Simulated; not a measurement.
# Au4Se8Na4, a composed functional: a self-consistent calculation at fixed positions

Program: an electronic-structure code (development build), plane waves with its own PAW datasets. The cell is a known structure type with other elements put in, at an estimated volume, with no exact symmetry. It was generated, and needn't be a real material.

## Input

Lengths are in Å, energies in eV and positions fractional. Keys for the starting density, mixing and convergence are left out.

```yaml
crystal:
  lattice:
    - [7.07100819, 0.02628315, -0.11381816]
    - [0.03148257, 8.45693141, 0.01974647]
    - [-1.89220152, 0.00865829, 6.81855738]
  atoms:
    - { symbol: Au, position: [0.262181, 0.662232, 0.037876] }
    - { symbol: Au, position: [0.790935, 0.141575, 0.524998] }
    - { symbol: Au, position: [0.797003, 0.375282, 0.028058] }
    - { symbol: Au, position: [0.201251, 0.870952, 0.490881] }
    - { symbol: Se, position: [0.415195, 0.813346, 0.270573] }
    - { symbol: Se, position: [0.600663, 0.319917, 0.253325] }
    - { symbol: Se, position: [0.640421, 0.174485, 0.782573] }
    - { symbol: Se, position: [0.434527, 0.667642, 0.743183] }
    - { symbol: Na, position: [0.336654, 0.37886, 0.498032] }
    - { symbol: Na, position: [0.710217, 0.871295, 0.981086] }
    - { symbol: Na, position: [0.711292, 0.646325, 0.544945] }
    - { symbol: Na, position: [0.286836, 0.129039, 0.988954] }
    - { symbol: Se, position: [0.004406, 0.567999, 0.25371] }
    - { symbol: Se, position: [0.022942, 0.09119, 0.26782] }
    - { symbol: Se, position: [0.013682, 0.390976, 0.788797] }
    - { symbol: Se, position: [0.910277, 0.931286, 0.715934] }
kpoints:
  mp_grid: { grid: [3, 2, 3], shift: [0.5, 0.5, 0.0] }
magnetization:
  spin_polarized: false
scf:
  occupations: { method: fermi_dirac }
  lower_state_search: "off"
hamiltonian:
  pseudopotentials: { kind: paw }
  xc: { exchange: slater, correlation: lda }
basis:
  ecutwfc: 420
```

## Result

- Free energy: -100395.4597 eV per cell, -6274.7162 eV per atom (its zero depends on the PAW datasets)
- Energy extrapolated to zero smearing: -100395.3852 eV per cell
- Valence electrons: 240
- k-points at the start of the run: 9
- Spin: not polarised

Electrons near each atom are the smooth valence density's integral over a sphere (radii in Å: Au 1.40, Se 1.40, Na 1.40). The spheres may overlap, only waves up to 11 Å⁻¹ are summed, and the values aren't ionic charges.

| Atom | Electrons |
|---|---|
| Au 1 | 17.98 |
| Au 2 | 18.07 |
| Au 3 | 17.97 |
| Au 4 | 17.77 |
| Se 5 | 15.42 |
| Se 6 | 15.07 |
| Se 7 | 15.14 |
| Se 8 | 14.91 |
| Na 9 | 8.23 |
| Na 10 | 8.31 |
| Na 11 | 8.31 |
| Na 12 | 8.21 |
| Se 13 | 14.89 |
| Se 14 | 14.87 |
| Se 15 | 14.83 |
| Se 16 | 15.16 |

Long-wave Fourier components of the smooth valence density, as the integral over the cell of the density times exp(-iG·r), in electrons:

| h k l | d, Å | Re | Im |
|---|---|---|---|
| 0 1 0 | 8.457 | 1.74 | -2.64 |
| 0 0 1 | 6.787 | -1.68 | -2.47 |
| 1 0 0 | 6.783 | 12.0 | 11.2 |
| 1 0 -1 | 5.666 | 15.7 | 2.37 |
| 1 1 0 | 5.313 | 55.4 | -7.70 |
| 0 1 1 | 5.306 | -21.6 | 2.58 |
| 0 1 -1 | 5.281 | -27.4 | -12.4 |
| 1 -1 0 | 5.269 | -43.1 | 17.2 |
| 1 1 -1 | 4.714 | -1.27 | -1.89 |
| 1 -1 -1 | 4.700 | 5.24 | -9.36 |
| 1 0 1 | 4.236 | -21.2 | -1.48 |
| 0 2 0 | 4.228 | -19.2 | 0.73 |
| 1 1 1 | 3.800 | -33.8 | -10.7 |
| 1 -1 1 | 3.775 | -45.8 | 14.6 |

This state isn't known to be the ground state.
